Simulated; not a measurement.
# Ca2Mo2O8, a composed functional: a self-consistent calculation at fixed positions

Program: an electronic-structure code (development build), plane waves with its own PAW datasets. The cell is a slab in vacuum. It was generated, and needn't be a real material.

## Input

Lengths are in Å, energies in eV and positions fractional. Keys for the starting density, mixing and convergence are left out.

```yaml
crystal:
  lattice:
    - [7.643496, 0.0, 0.0]
    - [0.134264, -6.581105, 0.0]
    - [0.0, 0.0, 12.491212]
  atoms:
    - { symbol: Ca, position: [0.944461, 0.703469, 0.035127] }
    - { symbol: Ca, position: [0.202973, 0.209945, 0.037817] }
    - { symbol: Mo, position: [0.451011, 0.718038, 0.028356] }
    - { symbol: Mo, position: [0.692155, 0.206887, 0.04002] }
    - { symbol: O, position: [0.139978, 0.328515, 0.219736] }
    - { symbol: O, position: [0.151, 0.908001, 0.147063] }
    - { symbol: O, position: [0.248976, 0.558624, 0.021965] }
    - { symbol: O, position: [0.743906, 0.971789, 0.094284] }
    - { symbol: O, position: [0.503252, 0.298547, 0.102728] }
    - { symbol: O, position: [0.506997, 0.725056, 0.178912] }
    - { symbol: O, position: [0.883735, 0.370257, 0.054999] }
    - { symbol: O, position: [0.892866, 0.650257, 0.234989] }
kpoints:
  mp_grid: { grid: [3, 3, 1], shift: [0.0, 0.5, 0.0] }
magnetization:
  spin_polarized: false
scf:
  occupations: { method: fermi_dirac }
  lower_state_search: "off"
hamiltonian:
  pseudopotentials: { kind: paw }
  xc: { exchange: rpbe, correlation: lyp }
basis:
  ecutwfc: 420
```

## Result

- Free energy: -18115.6375 eV per cell, -1509.6365 eV per atom (its zero depends on the PAW datasets)
- Energy extrapolated to zero smearing: -18115.3844 eV per cell
- Valence electrons: 96
- k-points at the start of the run: 5
- Spin: not polarised

Electrons near each atom are the smooth valence density's integral over a sphere (radii in Å: Ca 1.40, Mo 1.40, O 0.95). The spheres may overlap, only waves up to 11 Å⁻¹ are summed, and the values aren't ionic charges.

| Atom | Electrons |
|---|---|
| Ca 1 | 8.42 |
| Ca 2 | 8.41 |
| Mo 3 | 12.57 |
| Mo 4 | 13.83 |
| O 5 | 5.17 |
| O 6 | 5.30 |
| O 7 | 5.63 |
| O 8 | 5.71 |
| O 9 | 5.68 |
| O 10 | 5.37 |
| O 11 | 5.67 |
| O 12 | 5.15 |

Long-wave Fourier components of the smooth valence density, as its integral over the cell times exp(-iG·r), in electrons:

| h k l | d, Å | Re | Im |
|---|---|---|---|
| 0 0 1 | 12.491 | 72.9 | -42.0 |
| 1 0 0 | 7.642 | -1.30 | 1.00 |
| 0 1 0 | 6.581 | -7.06 | 1.90 |
| 1 0 1 | 6.519 | -5.15 | -1.18 |
| 1 0 -1 | 6.519 | -5.49 | 4.61 |
| 0 0 2 | 6.246 | 33.5 | -46.0 |
| 0 1 1 | 5.822 | -1.03 | 1.24 |
| 0 1 -1 | 5.822 | -6.08 | -3.80 |
| 1 1 0 | 5.038 | 0.41 | 2.31 |
| 1 -1 0 | 4.937 | -5.57 | 7.57 |
| 1 0 2 | 4.836 | -5.43 | 5.80 |
| 1 0 -2 | 4.836 | -9.95 | -0.18 |
| 1 1 1 | 4.672 | 5.79 | 8.42 |
| 1 1 -1 | 4.672 | 7.54 | -0.60 |

This state isn't known to be the ground state.
